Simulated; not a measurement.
# Ge4Ca2Be4, PBE: a self-consistent calculation at fixed positions

Program: an electronic-structure code (development build), plane waves with its own PAW datasets. The cell is strained, with displaced atoms. It was generated, and needn't be a real material.

## Input

Lengths are in Å, energies in eV and positions fractional. Keys for the starting density, mixing and convergence are left out.

```yaml
crystal:
  lattice:
    - [4.181397, -0.028439, -0.0393]
    - [-0.028439, 4.066221, -0.025117]
    - [-0.09698, -0.06198, 10.354511]
  atoms:
    - { symbol: Ge, position: [0.239807, 0.237636, 0.376857] }
    - { symbol: Ge, position: [0.7241, 0.735749, 0.634259] }
    - { symbol: Ca, position: [0.237621, 0.24937, 0.760509] }
    - { symbol: Ca, position: [0.737953, 0.769423, 0.25487] }
    - { symbol: Be, position: [0.24792, 0.244336, 0.108756] }
    - { symbol: Be, position: [0.751261, 0.742014, 0.891759] }
    - { symbol: Ge, position: [0.744826, 0.243645, 0.999258] }
    - { symbol: Ge, position: [0.263, 0.781037, 0.989519] }
    - { symbol: Be, position: [0.760402, 0.267941, 0.493976] }
    - { symbol: Be, position: [0.281942, 0.732486, 0.503847] }
kpoints:
  mp_grid: { grid: [4, 5, 2], shift: [0.0, 0.0, 0.0] }
magnetization:
  spin_polarized: false
scf:
  occupations: { method: fermi_dirac }
  lower_state_search: "off"
hamiltonian:
  pseudopotentials: { kind: paw }
  xc: pbe
basis:
  ecutwfc: 420
```

## Result

- Free energy: -21186.2368 eV per cell, -2118.6237 eV per atom (its zero depends on the PAW datasets)
- Energy extrapolated to zero smearing: -21186.1968 eV per cell
- Valence electrons: 84
- k-points at the start of the run: 22
- Spin: not polarised

Electrons near each atom are the smooth valence density's integral over a sphere (radii in Å: Ge 1.40, Ca 1.40, Be 1.31). The spheres may overlap, only waves up to 11 Å⁻¹ are summed, and the values aren't ionic charges.

| Atom | Electrons |
|---|---|
| Ge 1 | 13.03 |
| Ge 2 | 13.01 |
| Ca 3 | 8.46 |
| Ca 4 | 8.41 |
| Be 5 | 1.89 |
| Be 6 | 2.01 |
| Ge 7 | 13.12 |
| Ge 8 | 13.13 |
| Be 9 | 1.73 |
| Be 10 | 1.74 |

Long-wave Fourier components of the smooth valence density, as its integral over the cell times exp(-iG·r), in electrons:

| h k l | d, Å | Re | Im |
|---|---|---|---|
| 0 0 1 | 10.352 | 7.82 | 1.56 |
| 0 0 2 | 5.176 | 10.5 | 3.34 |
| 1 0 0 | 4.181 | -2.52 | -0.09 |
| 0 1 0 | 4.066 | 3.13 | -0.27 |
| 1 0 -1 | 3.902 | 2.61 | 0.90 |
| 1 0 1 | 3.851 | -3.35 | -0.83 |
| 0 1 -1 | 3.800 | 7.23 | 1.74 |
| 0 1 1 | 3.768 | -1.72 | -2.33 |
| 0 0 3 | 3.451 | 33.5 | 0.61 |
| 1 0 -2 | 3.283 | -21.4 | -3.54 |
| 1 0 2 | 3.223 | 19.2 | 0.92 |
| 0 1 -2 | 3.217 | -16.5 | -3.57 |
| 0 1 2 | 3.178 | 19.4 | 0.28 |
| 1 -1 0 | 2.935 | 10.9 | 1.14 |

This state isn't known to be the ground state.
